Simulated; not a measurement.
# RhF3, r2SCAN +U: a self-consistent calculation at fixed positions

Program: an electronic-structure code (development build), plane waves with its own PAW datasets. The cell is a known structure type with other elements put in, at an estimated volume. It was generated, and needn't be a real material.

## Input

Lengths are in Å, energies in eV and positions fractional. Keys for the starting density, mixing and convergence are left out.

```yaml
crystal:
  lattice:
    - [3.88252657, 0.0, 0.0]
    - [0.0, 3.88252657, 0.0]
    - [0.0, 0.0, 3.88252657]
  atoms:
    - { symbol: Rh, position: [0.0, 0.0, 0.0], spin: 4.0 }
    - { symbol: F, position: [0.5, 0.0, 0.0] }
    - { symbol: F, position: [0.0, 0.5, 0.0] }
    - { symbol: F, position: [0.0, 0.0, 0.5] }
kpoints:
  mp_grid: { grid: [5, 5, 5], shift: [0.0, 0.0, 0.0] }
magnetization:
  spin_polarized: true
scf:
  occupations: { method: fermi_dirac }
hamiltonian:
  pseudopotentials: { kind: paw }
  xc: r2scan
  hubbard:
    projectors: all-electron-ortho-atomic
    sites: [{ species: Rh, l: d, u_eff: 2.56 }]
basis:
  ecutwfc: 500
```

## Result

- Free energy: -8841.0120 eV per cell, -2210.2530 eV per atom (its zero depends on the PAW datasets)
- Energy extrapolated to zero smearing: -8841.0111 eV per cell
- Valence electrons: 38
- k-points at the start of the run: 10
- Spin: collinear, with every site's spin moment under 0.01 μB

Electrons near each atom are the smooth valence density's integral over a sphere (radii in Å: Rh 1.40, F 0.96). The spheres may overlap, only waves up to 11 Å⁻¹ are summed, and the values aren't ionic charges.

| Atom | Electrons |
|---|---|
| Rh 1 | 16.70 |
| F 2 | 6.80 |
| F 3 | 6.80 |
| F 4 | 6.80 |

Eigenvalues of the Hubbard occupation matrices (spin up; spin down):

- Rh 1 4d: 0.28 0.28 0.99 0.99 0.99; 0.28 0.28 0.99 0.99 0.99

Long-wave Fourier components of the smooth valence density, as the integral over the cell of the density times exp(-iG·r), in electrons:

| h k l | d, Å | Re | Im |
|---|---|---|---|
| 0 0 1 | 3.882 | 18.4 | 0.00 |
| 0 1 0 | 3.882 | 18.4 | 0.00 |
| 1 0 0 | 3.882 | 18.4 | 0.00 |
| 0 1 1 | 2.745 | 4.47 | 0.00 |
| 0 1 -1 | 2.745 | 4.47 | 0.00 |
| 1 0 1 | 2.745 | 4.47 | 0.00 |
| 1 0 -1 | 2.745 | 4.47 | 0.00 |
| 1 1 0 | 2.745 | 4.47 | 0.00 |
| 1 -1 0 | 2.745 | 4.47 | 0.00 |
| 1 1 1 | 2.242 | -5.51 | 0.00 |
| 1 1 -1 | 2.242 | -5.51 | 0.00 |
| 1 -1 1 | 2.242 | -5.51 | 0.00 |
| 1 -1 -1 | 2.242 | -5.51 | 0.00 |
| 0 0 2 | 1.941 | 17.9 | 0.00 |

This state isn't known to be the ground state.
